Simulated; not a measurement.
# Pb2Ni3S2, a composed functional: a self-consistent calculation at fixed positions

Program: an electronic-structure code (development build), plane waves with its own PAW datasets. The cell is strained, with displaced atoms. It was generated, and needn't be a real material.

## Input

Lengths are in Å, energies in eV and positions fractional. Keys for the starting density, mixing and convergence are left out.

```yaml
crystal:
  lattice:
    - [2.813263, -1.60109, -4.615579]
    - [0.01608, 3.241933, -4.619783]
    - [2.739648, 1.577157, 4.578961]
  atoms:
    - { symbol: Pb, position: [0.995767, 0.033112, 0.014091] }
    - { symbol: Pb, position: [0.499983, 0.519284, 0.495944] }
    - { symbol: Ni, position: [0.475362, 0.003272, 0.512668] }
    - { symbol: Ni, position: [0.037052, 0.491733, 0.514038] }
    - { symbol: Ni, position: [0.993259, 0.989629, 0.484171] }
    - { symbol: S, position: [0.279881, 0.290917, 0.8476] }
    - { symbol: S, position: [0.709791, 0.741424, 0.180336] }
kpoints:
  mp_grid: { grid: [4, 4, 4], shift: [0.5, 0.5, 0.5] }
magnetization:
  spin_polarized: false
scf:
  occupations: { method: fermi_dirac }
  lower_state_search: "off"
hamiltonian:
  pseudopotentials: { kind: paw }
  xc: { exchange: { slater: 0.84, b88: 0.16 }, correlation: pbe }
basis:
  ecutwfc: 420
```

## Result

- Free energy: -42157.6231 eV per cell, -6022.5176 eV per atom (its zero depends on the PAW datasets)
- Energy extrapolated to zero smearing: -42157.5616 eV per cell
- Valence electrons: 94
- k-points at the start of the run: 32
- Spin: not polarised

Electrons near each atom are the smooth valence density's integral over a sphere (radii in Å: Pb 1.40, Ni 1.38, S 1.32). The spheres may overlap, only waves up to 11 Å⁻¹ are summed, and the values aren't ionic charges.

| Atom | Electrons |
|---|---|
| Pb 1 | 12.00 |
| Pb 2 | 12.01 |
| Ni 3 | 17.98 |
| Ni 4 | 17.87 |
| Ni 5 | 17.85 |
| S 6 | 5.47 |
| S 7 | 5.41 |

Long-wave Fourier components of the smooth valence density, as its integral over the cell times exp(-iG·r), in electrons:

| h k l | d, Å | Re | Im |
|---|---|---|---|
| 1 1 -1 | 4.604 | 14.2 | 2.29 |
| 0 1 0 | 4.573 | 14.3 | -0.86 |
| 1 0 0 | 4.571 | 13.7 | -5.20 |
| 0 0 1 | 4.508 | -42.9 | -0.46 |
| 1 1 0 | 3.969 | -3.05 | -0.04 |
| 0 1 -1 | 3.947 | -3.44 | -0.64 |
| 1 0 -1 | 3.941 | -3.56 | 6.60 |
| 1 2 -1 | 2.822 | 4.45 | -2.17 |
| 2 1 -1 | 2.819 | 5.32 | -10.9 |
| 1 -1 0 | 2.796 | 5.51 | 4.14 |
| 1 1 -2 | 2.781 | 4.42 | -5.79 |
| 1 0 1 | 2.776 | 4.57 | 2.84 |
| 0 1 1 | 2.775 | 3.83 | -4.62 |
| 2 2 -1 | 2.411 | -35.4 | -2.32 |

This state isn't known to be the ground state.
